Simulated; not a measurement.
# CuO6TeBa2, r2SCAN: a self-consistent calculation at fixed positions

Program: an electronic-structure code (development build), plane waves with its own PAW datasets. The cell is a slab in vacuum. It was generated, and needn't be a real material.

## Input

Lengths are in Å, energies in eV and positions fractional. Keys for the starting density, mixing and convergence are left out.

```yaml
crystal:
  lattice:
    - [5.416999, 0.0, 0.0]
    - [2.778489, -4.987113, 0.0]
    - [0.0, 0.0, 17.346544]
  atoms:
    - { symbol: Cu, position: [0.975041, 0.951991, 0.033021] }
    - { symbol: O, position: [0.148727, 0.095734, 0.100461] }
    - { symbol: O, position: [0.031113, 0.374921, 0.225811] }
    - { symbol: O, position: [0.523018, 0.366396, 0.221921] }
    - { symbol: O, position: [0.626574, 0.098631, 0.098834] }
    - { symbol: Te, position: [0.328099, 0.241893, 0.160091] }
    - { symbol: O, position: [0.164817, 0.558093, 0.103274] }
    - { symbol: O, position: [0.484041, 0.924339, 0.217085] }
    - { symbol: Ba, position: [0.641297, 0.603438, 0.09702] }
    - { symbol: Ba, position: [0.001345, 0.88861, 0.22867] }
kpoints:
  mp_grid: { grid: [4, 4, 1], shift: [0.5, 0.0, 0.0] }
magnetization:
  spin_polarized: false
scf:
  occupations: { method: cold, width: 0.2942 }
  lower_state_search: "off"
hamiltonian:
  pseudopotentials: { kind: paw }
  xc: r2scan
basis:
  ecutwfc: 500
```

## Result

- Free energy: -28965.0488 eV per cell, -2896.5049 eV per atom (its zero depends on the PAW datasets)
- Energy extrapolated to zero smearing: -28965.0972 eV per cell
- Valence electrons: 91
- k-points at the start of the run: 8
- Spin: not polarised

Electrons near each atom are the smooth valence density's integral over a sphere (radii in Å: Cu 1.40, O 0.95, Te 1.40, Ba 1.40). The spheres may overlap, only waves up to 11 Å⁻¹ are summed, and the values aren't ionic charges.

| Atom | Electrons |
|---|---|
| Cu 1 | 18.46 |
| O 2 | 5.83 |
| O 3 | 5.75 |
| O 4 | 5.72 |
| O 5 | 5.90 |
| Te 6 | 16.39 |
| O 7 | 5.81 |
| O 8 | 5.78 |
| Ba 9 | 7.40 |
| Ba 10 | 7.38 |

Long-wave Fourier components of the smooth valence density, as its integral over the cell times exp(-iG·r), in electrons:

| h k l | d, Å | Re | Im |
|---|---|---|---|
| 0 0 1 | 17.346 | 53.5 | -60.5 |
| 0 0 2 | 8.673 | -6.26 | -54.0 |
| 0 0 3 | 5.782 | -17.8 | -13.6 |
| 0 1 0 | 4.987 | 17.7 | -9.39 |
| 0 1 1 | 4.793 | 4.56 | -7.51 |
| 0 1 -1 | 4.793 | 26.7 | 2.72 |
| 1 1 0 | 4.788 | 2.36 | 13.2 |
| 1 0 0 | 4.732 | 9.69 | -9.46 |
| 1 1 1 | 4.616 | 14.3 | 16.6 |
| 1 1 -1 | 4.616 | 0.64 | 2.21 |
| 1 0 1 | 4.565 | 1.63 | -1.94 |
| 1 0 -1 | 4.565 | 21.0 | -5.30 |
| 0 0 4 | 4.337 | 3.32 | -2.82 |
| 0 1 2 | 4.323 | 2.71 | 3.81 |

This state isn't known to be the ground state.
